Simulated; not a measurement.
# FeCoTiCu, PBEsol with spin-orbit coupling: a self-consistent calculation at fixed positions

Program: an electronic-structure code (development build), plane waves with its own PAW datasets. The cell is a known structure type with other elements put in, at an estimated volume, with no exact symmetry. It was generated, and needn't be a real material.

## Input

Lengths are in Å, energies in eV and positions fractional. Keys for the starting density, mixing and convergence are left out.

```yaml
crystal:
  lattice:
    - [0.27907568, 3.0088241, 2.89385284]
    - [3.275001, -0.09159723, 3.060979]
    - [3.1982555, 2.93826322, 0.10930806]
  atoms:
    - { symbol: Fe, position: [0.0112696, 0.988930249, 0.003638312], spin: 2.26, spin_axis: [0.21452, 0.61074, 0.76222] }
    - { symbol: Co, position: [0.249549118, 0.253399485, 0.236662018], spin: 1.69, spin_axis: [-0.88507, 0.06705, -0.46061] }
    - { symbol: Ti, position: [0.492199672, 0.486005145, 0.515453267] }
    - { symbol: Cu, position: [0.737138212, 0.735120381, 0.758388865] }
kpoints:
  mp_grid: { grid: [5, 5, 5], shift: [0.5, 0.0, 0.0] }
magnetization:
  noncollinear: true
  spin_orbit: true
scf:
  occupations: { method: fermi_dirac }
hamiltonian:
  pseudopotentials: { kind: paw_fr }
  xc: pbesol
basis:
  ecutwfc: 420
```

## Result

The moments were held by a constraint that the input above leaves out: spin_locking {"lock_directions": true}.

- Free energy: -18604.8868 eV per cell, -4651.2217 eV per atom (its zero depends on the PAW datasets)
- Energy extrapolated to zero smearing: -18604.7978 eV per cell
- Valence electrons: 64
- k-points at the start of the run: 125
- Spin: spinor wavefunctions
- Total spin moment of the cell: about (0.6, 1.6, 2.0) μB

Electrons near each atom are the smooth valence density's integral over a sphere (radii in Å: Fe 1.40, Co 1.39, Ti 1.40, Cu 1.40). The spheres may overlap, only waves up to 11 Å⁻¹ are summed, and the values aren't ionic charges. The spin moments are the program's own, under a smooth weight round each atom that overlaps its neighbours', so an atom can show some of a neighbour's spin and they needn't add up to the total.

| Atom | Electrons | Spin moment (x, y, z), μB |
|---|---|---|
| Fe 1 | 15.54 | 0.56, 1.61, 2.00 |
| Co 2 | 16.75 | -0.01, 0.01, 0.00 |
| Ti 3 | 10.98 | -0.01, -0.04, -0.04 |
| Cu 4 | 18.79 | 0.01, 0.02, 0.02 |

Long-wave Fourier components of the smooth valence density, as its integral over the cell times exp(-iG·r), in electrons:

| h k l | d, Å | Re | Im |
|---|---|---|---|
| 0 1 0 | 3.602 | 2.45 | 2.03 |
| 1 1 1 | 3.591 | 5.21 | -2.50 |
| 0 0 1 | 3.373 | 6.17 | 2.47 |
| 1 0 0 | 3.331 | 2.98 | 0.65 |
| 0 1 1 | 3.084 | -8.50 | -0.93 |
| 1 0 1 | 3.021 | -8.53 | -2.96 |
| 1 1 0 | 2.912 | -8.35 | -1.31 |
| 1 2 1 | 2.238 | 37.1 | 4.20 |
| 1 1 2 | 2.167 | 36.2 | 1.62 |
| 1 -1 0 | 2.149 | 36.1 | -1.36 |
| 0 1 -1 | 2.109 | 35.3 | 2.41 |
| 2 1 1 | 2.084 | 34.9 | 2.64 |
| 1 0 -1 | 2.014 | 33.9 | 1.03 |
| 1 2 2 | 1.906 | 2.88 | 1.74 |
